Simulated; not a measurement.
# IOEu2, r2SCAN: a self-consistent calculation at fixed positions

Program: an electronic-structure code (development build), plane waves with its own PAW datasets. The cell is a known structure type with other elements put in, at an estimated volume. It was generated, and needn't be a real material.

## Input

Lengths are in Å, energies in eV and positions fractional. Keys for the starting density, mixing and convergence are left out.

```yaml
crystal:
  lattice:
    - [2.160696, 3.742433, 0.0]
    - [-2.160696, 3.742433, 0.0]
    - [0.0, -2.494955, 7.494306]
  atoms:
    - { symbol: I, position: [0.0, 0.0, 0.0] }
    - { symbol: O, position: [0.5, 0.5, 0.5] }
    - { symbol: Eu, position: [0.23266, 0.23266, 0.69798] }
    - { symbol: Eu, position: [0.76734, 0.76734, 0.30202] }
kpoints:
  mp_grid: { grid: [5, 5, 3], shift: [0.5, 0.5, 0.0] }
magnetization:
  spin_polarized: false
scf:
  occupations: { method: fermi_dirac }
hamiltonian:
  pseudopotentials: { kind: paw }
  xc: r2scan
basis:
  ecutwfc: 500
```

## Result

- Free energy: -25645.8602 eV per cell, -6411.4650 eV per atom (its zero depends on the PAW datasets)
- Energy extrapolated to zero smearing: -25645.7091 eV per cell
- Valence electrons: 57
- k-points at the start of the run: 38 (the crystal's symmetry wasn't imposed)
- Spin: not polarised

Electrons near each atom are the smooth valence density's integral over a sphere (radii in Å: I 1.40, O 0.95, Eu 1.40). The spheres may overlap, only waves up to 11 Å⁻¹ are summed, and the values aren't ionic charges.

| Atom | Electrons |
|---|---|
| I 1 | 15.15 |
| O 2 | 5.47 |
| Eu 3 | 14.70 |
| Eu 4 | 14.70 |

Long-wave Fourier components of the smooth valence density, as its integral over the cell times exp(-iG·r), in electrons:

| h k l | d, Å | Re | Im |
|---|---|---|---|
| 0 0 1 | 7.494 | -0.18 | 0.00 |
| 0 0 2 | 3.747 | -1.13 | 0.00 |
| 0 1 0 | 3.692 | 9.21 | 0.00 |
| 1 0 0 | 3.692 | 9.21 | 0.00 |
| 1 1 -1 | 3.692 | 9.21 | 0.00 |
| 0 1 -1 | 3.551 | -4.99 | 0.00 |
| 1 0 -1 | 3.551 | -4.99 | 0.00 |
| 1 1 0 | 3.551 | -4.99 | 0.00 |
| 0 1 1 | 3.115 | 33.2 | 0.00 |
| 1 0 1 | 3.115 | 33.2 | 0.00 |
| 1 1 -2 | 3.115 | 33.2 | 0.00 |
| 0 1 -2 | 2.877 | 14.9 | 0.00 |
| 1 0 -2 | 2.877 | 14.9 | 0.00 |
| 1 1 1 | 2.877 | 14.9 | 0.00 |

This state isn't known to be the ground state.
